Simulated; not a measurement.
# Nb4B8Co4, r2SCAN: a self-consistent calculation at fixed positions

Program: an electronic-structure code (development build), plane waves with its own PAW datasets. The cell is strained, with displaced atoms. It was generated, and needn't be a real material.

## Input

Lengths are in Å, energies in eV and positions fractional. Keys for the starting density, mixing and convergence are left out.

```yaml
crystal:
  lattice:
    - [6.05495, -0.021904, -0.017729]
    - [-0.011308, 3.153099, -0.003573]
    - [-0.024046, -0.009386, 8.280954]
  atoms:
    - { symbol: Nb, position: [0.111217, 0.232491, 0.127034] }
    - { symbol: Nb, position: [0.386689, 0.768552, 0.636528] }
    - { symbol: Nb, position: [0.65453, 0.234458, 0.360344] }
    - { symbol: Nb, position: [0.881847, 0.752204, 0.861436] }
    - { symbol: B, position: [0.180085, 0.263062, 0.800142] }
    - { symbol: B, position: [0.322752, 0.757582, 0.318956] }
    - { symbol: B, position: [0.696634, 0.279103, 0.697786] }
    - { symbol: B, position: [0.80231, 0.758693, 0.191504] }
    - { symbol: B, position: [0.238395, 0.230265, 0.414959] }
    - { symbol: B, position: [0.265504, 0.767005, 0.883847] }
    - { symbol: B, position: [0.747573, 0.28875, 0.092138] }
    - { symbol: B, position: [0.768215, 0.739771, 0.590902] }
    - { symbol: Co, position: [0.995524, 0.286813, 0.611822] }
    - { symbol: Co, position: [0.502282, 0.809699, 0.128916] }
    - { symbol: Co, position: [0.472186, 0.285545, 0.871758] }
    - { symbol: Co, position: [0.998825, 0.735733, 0.40295] }
kpoints:
  mp_grid: { grid: [3, 6, 2], shift: [0.5, 0.5, 0.0] }
magnetization:
  spin_polarized: false
scf:
  occupations: { method: fermi_dirac }
  lower_state_search: "off"
hamiltonian:
  pseudopotentials: { kind: paw }
  xc: r2scan
basis:
  ecutwfc: 500
```

## Result

- Free energy: -40039.4060 eV per cell, -2502.4629 eV per atom (its zero depends on the PAW datasets)
- Energy extrapolated to zero smearing: -40039.2552 eV per cell
- Valence electrons: 144
- k-points at the start of the run: 18
- Spin: not polarised

Electrons near each atom are the smooth valence density's integral over a sphere (radii in Å: Nb 1.40, B 1.15, Co 1.39). The spheres may overlap, only waves up to 11 Å⁻¹ are summed, and the values aren't ionic charges.

| Atom | Electrons |
|---|---|
| Nb 1 | 11.38 |
| Nb 2 | 11.60 |
| Nb 3 | 11.62 |
| Nb 4 | 11.57 |
| B 5 | 3.57 |
| B 6 | 3.25 |
| B 7 | 3.38 |
| B 8 | 3.49 |
| B 9 | 3.12 |
| B 10 | 3.37 |
| B 11 | 3.25 |
| B 12 | 3.32 |
| Co 13 | 17.88 |
| Co 14 | 17.56 |
| Co 15 | 17.76 |
| Co 16 | 17.62 |

Long-wave Fourier components of the smooth valence density, as its integral over the cell times exp(-iG·r), in electrons:

| h k l | d, Å | Re | Im |
|---|---|---|---|
| 0 0 1 | 8.281 | -3.20 | 2.15 |
| 1 0 0 | 6.055 | 2.33 | 0.52 |
| 1 0 -1 | 4.901 | -29.1 | -3.12 |
| 1 0 1 | 4.874 | -21.5 | -2.20 |
| 0 0 2 | 4.140 | -2.01 | -0.65 |
| 1 0 -2 | 3.427 | 17.1 | -1.30 |
| 1 0 2 | 3.409 | 0.32 | -0.47 |
| 0 1 0 | 3.153 | -0.21 | -0.16 |
| 2 0 0 | 3.027 | 40.9 | 5.83 |
| 0 1 -1 | 2.949 | -10.7 | 5.39 |
| 0 1 1 | 2.944 | 18.4 | -9.24 |
| 2 0 -1 | 2.849 | 18.6 | -0.94 |
| 2 0 1 | 2.838 | -20.1 | 3.48 |
| 1 -1 0 | 2.805 | -4.94 | 0.28 |

This state isn't known to be the ground state.
